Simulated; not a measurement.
# Rh4Th2, PBE +U: a self-consistent calculation at fixed positions

Program: an electronic-structure code (development build), plane waves with its own PAW datasets. The cell matches entry 1523002 of the Crystallography Open Database, at 1.004 times its volume per atom.

## Input

Lengths are in Å, energies in eV and positions fractional. Keys for the starting density, mixing and convergence are left out.

```yaml
crystal:
  lattice:
    - [4.63526423, 0.0, 0.0]
    - [-2.31763211, 4.01425498, 0.0]
    - [0.0, 0.0, 5.8569152]
  atoms:
    - { symbol: Rh, position: [0.0, 0.0, 0.0] }
    - { symbol: Rh, position: [0.0, 0.0, 0.5] }
    - { symbol: Th, position: [0.3333, 0.6667, 0.25] }
    - { symbol: Th, position: [0.6666, 0.3333, 0.75] }
    - { symbol: Rh, position: [0.3333, 0.6667, 0.75] }
    - { symbol: Rh, position: [0.6666, 0.3333, 0.25] }
kpoints:
  mp_grid: { grid: [5, 5, 3], shift: [0.0, 0.0, 0.0] }
magnetization:
  spin_polarized: false
scf:
  occupations: { method: fermi_dirac }
hamiltonian:
  pseudopotentials: { kind: paw }
  xc: pbe
  hubbard:
    projectors: all-electron-ortho-atomic
    sites: [{ species: Rh, l: d, u_eff: 1.09 }]
basis:
  ecutwfc: 420
```

## Result

- Free energy: -52080.5728 eV per cell, -8680.0955 eV per atom (its zero depends on the PAW datasets)
- Energy extrapolated to zero smearing: -52080.5475 eV per cell
- Valence electrons: 92
- k-points at the start of the run: 18
- Spin: not polarised

Electrons near each atom are the smooth valence density's integral over a sphere (radii in Å: Rh 1.40, Th 1.40). The spheres may overlap, only waves up to 11 Å⁻¹ are summed, and the values aren't ionic charges.

| Atom | Electrons |
|---|---|
| Rh 1 | 16.31 |
| Rh 2 | 16.31 |
| Th 3 | 8.85 |
| Th 4 | 8.85 |
| Rh 5 | 16.63 |
| Rh 6 | 16.63 |

Eigenvalues of the Hubbard occupation matrices (for one spin):

- Rh 1 4d: 0.79 0.79 0.83 0.89 0.89
- Rh 2 4d: 0.79 0.79 0.83 0.89 0.89
- Rh 5 4d: 0.82 0.82 0.84 0.84 0.87
- Rh 6 4d: 0.82 0.82 0.84 0.84 0.87

Long-wave Fourier components of the smooth valence density, as its integral over the cell times exp(-iG·r), in electrons:

| h k l | d, Å | Re | Im |
|---|---|---|---|
| 1 0 0 | 4.014 | 6.87 | -0.01 |
| 1 -1 0 | 4.014 | 6.87 | -0.01 |
| 0 1 0 | 4.014 | 6.88 | 0.00 |
| 1 0 1 | 3.311 | 12.1 | 0.00 |
| 1 0 -1 | 3.311 | -12.1 | 0.00 |
| 1 -1 1 | 3.311 | -12.1 | 0.00 |
| 1 -1 -1 | 3.311 | 12.1 | 0.00 |
| 0 1 1 | 3.311 | -12.1 | 0.00 |
| 0 1 -1 | 3.311 | 12.1 | 0.00 |
| 0 0 2 | 2.929 | -7.39 | 0.00 |
| 1 0 2 | 2.366 | 27.4 | 0.00 |
| 1 0 -2 | 2.366 | 27.4 | 0.00 |
| 1 -1 2 | 2.366 | 27.4 | 0.00 |
| 1 -1 -2 | 2.366 | 27.4 | 0.00 |

This state isn't known to be the ground state.
